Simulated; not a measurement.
# W6NaSe8, PBE +U: a self-consistent calculation at fixed positions

Program: an electronic-structure code (development build), plane waves with its own PAW datasets. The cell is a known structure type with other elements put in, at an estimated volume. It was generated, and needn't be a real material.

## Input

Lengths are in Å, energies in eV and positions fractional. Keys for the starting density, mixing and convergence are left out.

```yaml
crystal:
  lattice:
    - [4.833615, 2.79069, 3.944183]
    - [-4.833615, 2.79069, 3.944183]
    - [0.0, -5.581381, 3.944183]
  atoms:
    - { symbol: W, position: [0.4154, 0.5592, 0.2329], spin: 1.0 }
    - { symbol: W, position: [0.2329, 0.4154, 0.5592], spin: 1.0 }
    - { symbol: W, position: [0.5592, 0.2329, 0.4154], spin: 1.0 }
    - { symbol: W, position: [0.5846, 0.4408, 0.7671], spin: 1.0 }
    - { symbol: W, position: [0.7671, 0.5846, 0.4408], spin: 1.0 }
    - { symbol: W, position: [0.4408, 0.7671, 0.5846], spin: 1.0 }
    - { symbol: Na, position: [0.0, 0.0, 0.0] }
    - { symbol: Se, position: [0.7559, 0.3755, 0.1187] }
    - { symbol: Se, position: [0.1187, 0.7559, 0.3755] }
    - { symbol: Se, position: [0.3755, 0.1187, 0.7559] }
    - { symbol: Se, position: [0.2441, 0.6245, 0.8813] }
    - { symbol: Se, position: [0.8813, 0.2441, 0.6245] }
    - { symbol: Se, position: [0.6245, 0.8813, 0.2441] }
    - { symbol: Se, position: [0.2288, 0.2288, 0.2288] }
    - { symbol: Se, position: [0.7712, 0.7712, 0.7712] }
kpoints:
  mp_grid: { grid: [3, 3, 3], shift: [0.0, 0.0, 0.0] }
magnetization:
  spin_polarized: true
scf:
  occupations: { method: fermi_dirac }
hamiltonian:
  pseudopotentials: { kind: paw }
  xc: pbe
  hubbard:
    sites: [{ species: W, l: d, u_eff: 0.72 }]
    projectors: all-electron-ortho-atomic
basis:
  ecutwfc: 420
```

## Result

- Free energy: -107548.4956 eV per cell, -7169.8997 eV per atom (its zero depends on the PAW datasets)
- Energy extrapolated to zero smearing: -107548.3468 eV per cell
- Valence electrons: 221
- k-points at the start of the run: 6
- Spin: collinear, with every site's spin moment under 0.01 μB

Electrons near each atom are the smooth valence density's integral over a sphere (radii in Å: W 1.40, Na 1.40, Se 1.40). The spheres may overlap, only waves up to 11 Å⁻¹ are summed, and the values aren't ionic charges.

| Atom | Electrons |
|---|---|
| W 1 | 12.54 |
| W 2 | 12.54 |
| W 3 | 12.54 |
| W 4 | 12.54 |
| W 5 | 12.54 |
| W 6 | 12.54 |
| Na 7 | 8.33 |
| Se 8 | 15.13 |
| Se 9 | 15.13 |
| Se 10 | 15.13 |
| Se 11 | 15.13 |
| Se 12 | 15.13 |
| Se 13 | 15.13 |
| Se 14 | 15.16 |
| Se 15 | 15.16 |

Long-wave Fourier components of the smooth valence density, as its integral over the cell times exp(-iG·r), in electrons:

| h k l | d, Å | Re | Im |
|---|---|---|---|
| 0 1 0 | 6.834 | -27.1 | 0.00 |
| 0 0 1 | 6.834 | -27.1 | 0.00 |
| 1 0 0 | 6.834 | -27.1 | 0.00 |
| 0 1 -1 | 4.834 | 8.60 | 0.00 |
| 1 0 -1 | 4.834 | 8.60 | 0.00 |
| 1 -1 0 | 4.834 | 8.60 | 0.00 |
| 1 1 0 | 4.832 | 5.94 | 0.00 |
| 0 1 1 | 4.832 | 5.94 | 0.00 |
| 1 0 1 | 4.832 | 5.94 | 0.00 |
| 1 1 -1 | 3.946 | 9.88 | 0.00 |
| 1 -1 1 | 3.946 | 9.88 | 0.00 |
| 1 -1 -1 | 3.946 | 9.88 | 0.00 |
| 1 1 1 | 3.944 | 11.9 | 0.00 |
| 0 2 0 | 3.417 | -33.0 | 0.00 |

This state isn't known to be the ground state.
